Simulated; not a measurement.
# S2Au3CsCl6Ti2, PBE: a self-consistent calculation at fixed positions

Program: an electronic-structure code (development build), plane waves with its own PAW datasets. The cell is a stack of two films. It was generated, and needn't be a real material.

## Input

Lengths are in Å, energies in eV and positions fractional. Keys for the starting density, mixing and convergence are left out.

```yaml
crystal:
  lattice:
    - [6.609395, -0.066903, -0.02026]
    - [-3.021628, 5.449169, 0.039176]
    - [-0.033839, 0.060375, 11.212037]
  atoms:
    - { symbol: S, position: [0.669555, 0.032823, 0.060264] }
    - { symbol: S, position: [0.304955, 0.391638, 0.238649] }
    - { symbol: Au, position: [0.448357, 0.702351, 0.368585] }
    - { symbol: Au, position: [0.970532, 0.197779, 0.390037] }
    - { symbol: Au, position: [0.475559, 0.175384, 0.376422] }
    - { symbol: Cs, position: [0.998317, 0.716851, 0.151105] }
    - { symbol: Cl, position: [0.73721, 0.156733, 0.838583] }
    - { symbol: Cl, position: [0.632532, 0.657659, 0.66553] }
    - { symbol: Cl, position: [0.595036, 0.123832, 0.527302] }
    - { symbol: Cl, position: [0.301452, 0.631132, 0.91546] }
    - { symbol: Cl, position: [0.154387, 0.54423, 0.608965] }
    - { symbol: Cl, position: [0.197507, 0.07095, 0.729827] }
    - { symbol: Ti, position: [0.466277, 0.883933, 0.711239] }
    - { symbol: Ti, position: [0.35548, 0.326036, 0.561032] }
kpoints:
  mp_grid: { grid: [3, 4, 2], shift: [0.5, 0.0, 0.0] }
magnetization:
  spin_polarized: false
scf:
  occupations: { method: fermi_dirac }
  lower_state_search: "off"
hamiltonian:
  pseudopotentials: { kind: paw }
  xc: pbe
basis:
  ecutwfc: 420
```

## Result

- Free energy: -58404.5858 eV per cell, -4171.7561 eV per atom (its zero depends on the PAW datasets)
- Energy extrapolated to zero smearing: -58404.3858 eV per cell
- Valence electrons: 144
- k-points at the start of the run: 14
- Spin: not polarised

Electrons near each atom are the smooth valence density's integral over a sphere (radii in Å: S 1.32, Au 1.40, Cs 1.40, Cl 1.28, Ti 1.40). The spheres may overlap, only waves up to 11 Å⁻¹ are summed, and the values aren't ionic charges.

| Atom | Electrons |
|---|---|
| S 1 | 4.92 |
| S 2 | 5.29 |
| Au 3 | 17.86 |
| Au 4 | 17.71 |
| Au 5 | 18.28 |
| Cs 6 | 6.68 |
| Cl 7 | 6.18 |
| Cl 8 | 6.34 |
| Cl 9 | 6.88 |
| Cl 10 | 6.12 |
| Cl 11 | 6.28 |
| Cl 12 | 6.23 |
| Ti 13 | 11.03 |
| Ti 14 | 11.03 |

Long-wave Fourier components of the smooth valence density, as its integral over the cell times exp(-iG·r), in electrons:

| h k l | d, Å | Re | Im |
|---|---|---|---|
| 0 0 1 | 11.211 | -48.8 | -10.1 |
| 1 0 0 | 5.748 | -35.0 | -17.6 |
| 0 0 2 | 5.606 | -4.29 | 23.4 |
| 1 -1 0 | 5.536 | -10.3 | 27.4 |
| 0 1 0 | 5.418 | 10.0 | -15.0 |
| 1 0 1 | 5.115 | 20.9 | 8.12 |
| 1 0 -1 | 5.115 | 19.4 | 14.7 |
| 1 -1 -1 | 4.986 | -9.97 | -3.03 |
| 1 -1 1 | 4.942 | -4.93 | -12.2 |
| 0 1 1 | 4.899 | -10.6 | 24.7 |
| 0 1 -1 | 4.858 | 9.01 | 17.9 |
| 1 0 2 | 4.013 | 1.11 | -6.30 |
| 1 0 -2 | 4.013 | 2.72 | 12.9 |
| 1 -1 -2 | 3.961 | 17.8 | 10.0 |

This state isn't known to be the ground state.
